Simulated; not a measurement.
# OH2, r2SCAN: a self-consistent calculation at fixed positions

Program: an electronic-structure code (development build), plane waves with its own PAW datasets. The system is an isolated atom, molecule or cluster in a periodic box.

## Input

Lengths are in Å, energies in eV and positions fractional. Keys for the starting density, mixing and convergence are left out.

```yaml
crystal:
  lattice:
    - [8.604142, 0.0, 0.0]
    - [0.0, 8.979445, 0.0]
    - [0.0, 0.0, 9.611562]
  atoms:
    - { symbol: O, position: [0.522426828, 0.452703006, 0.473658161] }
    - { symbol: H, position: [0.472449443, 0.547296994, 0.422930422] }
    - { symbol: H, position: [0.527550557, 0.511580403, 0.577069578] }
kpoints:
  mp_grid: { grid: [1, 1, 1], shift: [0.0, 0.0, 0.0] }
magnetization:
  spin_polarized: false
scf:
  occupations: { method: gaussian, width: 0.0115 }
  lower_state_search: "off"
hamiltonian:
  pseudopotentials: { kind: paw }
  xc: r2scan
basis:
  ecutwfc: 500
```

## Result

- Free energy: -599.6197 eV per cell, -199.8732 eV per atom (its zero depends on the PAW datasets)
- Energy extrapolated to zero smearing: -599.6197 eV per cell
- Valence electrons: 8
- k-points at the start of the run: 1
- Spin: not polarised

Electrons near each atom are the smooth valence density's integral over a sphere (radii in Å: O 0.95, H 0.66). The spheres may overlap, only waves up to 11 Å⁻¹ are summed, and the values aren't ionic charges.

| Atom | Electrons |
|---|---|
| O 1 | 5.73 |
| H 2 | 0.83 |
| H 3 | 0.74 |

Long-wave Fourier components of the smooth valence density, as its integral over the cell times exp(-iG·r), in electrons:

| h k l | d, Å | Re | Im |
|---|---|---|---|
| 0 0 1 | 9.612 | -7.47 | -1.04 |
| 0 1 0 | 8.979 | -7.35 | -1.59 |
| 1 0 0 | 8.604 | -7.51 | 0.88 |
| 0 1 1 | 6.561 | 6.64 | 2.47 |
| 0 1 -1 | 6.561 | 7.09 | 0.59 |
| 1 0 1 | 6.411 | 7.08 | 0.14 |
| 1 0 -1 | 6.411 | 6.95 | -1.80 |
| 1 1 0 | 6.213 | 7.14 | 0.69 |
| 1 -1 0 | 6.213 | 6.66 | -2.31 |
| 1 1 1 | 5.218 | -6.53 | -1.61 |
| 1 1 -1 | 5.218 | -6.84 | 0.26 |
| 1 -1 1 | 5.218 | -6.49 | 1.38 |
| 1 -1 -1 | 5.218 | -5.96 | 3.04 |
| 0 0 2 | 4.806 | 6.11 | 1.83 |

This state isn't known to be the ground state.
